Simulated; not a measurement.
# Ag2ErIn, r2SCAN: a self-consistent calculation at fixed positions

Program: an electronic-structure code (development build), plane waves with its own PAW datasets. The cell matches entry 1509792 of the Crystallography Open Database, at 0.996 times its volume per atom.

## Input

Lengths are in Å, energies in eV and positions fractional. Keys for the starting density, mixing and convergence are left out.

```yaml
crystal:
  lattice:
    - [0.0, 3.43613, 3.43613]
    - [3.43613, 0.0, 3.43613]
    - [3.43613, 3.43613, 0.0]
  atoms:
    - { symbol: Ag, position: [0.25, 0.25, 0.25] }
    - { symbol: Ag, position: [0.75, 0.75, 0.75] }
    - { symbol: Er, position: [0.0, 0.0, 0.0] }
    - { symbol: In, position: [0.5, 0.5, 0.5] }
kpoints:
  mp_grid: { grid: [5, 5, 5], shift: [0.0, 0.0, 0.0] }
magnetization:
  spin_polarized: false
scf:
  occupations: { method: fermi_dirac }
  lower_state_search: standard
hamiltonian:
  pseudopotentials: { kind: paw }
  xc: r2scan
basis:
  ecutwfc: 500
```

## Result

- Free energy: -32917.7949 eV per cell, -8229.4487 eV per atom (its zero depends on the PAW datasets)
- Energy extrapolated to zero smearing: -32917.5777 eV per cell
- Valence electrons: 73
- k-points at the start of the run: 63 (the crystal's symmetry wasn't imposed)
- Spin: not polarised

Electrons near each atom are the smooth valence density's integral over a sphere (radii in Å: Ag 1.40, Er 1.40, In 1.40). The spheres may overlap, only waves up to 11 Å⁻¹ are summed, and the values aren't ionic charges.

| Atom | Electrons |
|---|---|
| Ag 1 | 18.16 |
| Ag 2 | 18.16 |
| Er 3 | 20.02 |
| In 4 | 11.52 |

Long-wave Fourier components of the smooth valence density, as its integral over the cell times exp(-iG·r), in electrons:

| h k l | d, Å | Re | Im |
|---|---|---|---|
| 1 1 1 | 3.968 | 7.58 | 0.00 |
| 0 0 1 | 3.968 | 7.58 | 0.00 |
| 0 1 0 | 3.968 | 7.58 | 0.00 |
| 1 0 0 | 3.968 | 7.58 | 0.00 |
| 0 1 1 | 3.436 | -3.46 | 0.00 |
| 1 0 1 | 3.436 | -3.46 | 0.00 |
| 1 1 0 | 3.436 | -3.46 | 0.00 |
| 1 2 1 | 2.430 | 39.5 | 0.00 |
| 2 1 1 | 2.430 | 39.5 | 0.00 |
| 0 1 -1 | 2.430 | 39.5 | 0.00 |
| 1 0 -1 | 2.430 | 39.5 | 0.00 |
| 1 1 2 | 2.430 | 39.5 | 0.00 |
| 1 -1 0 | 2.430 | 39.5 | 0.00 |
| 0 1 2 | 2.072 | 5.74 | 0.00 |

This state isn't known to be the ground state.
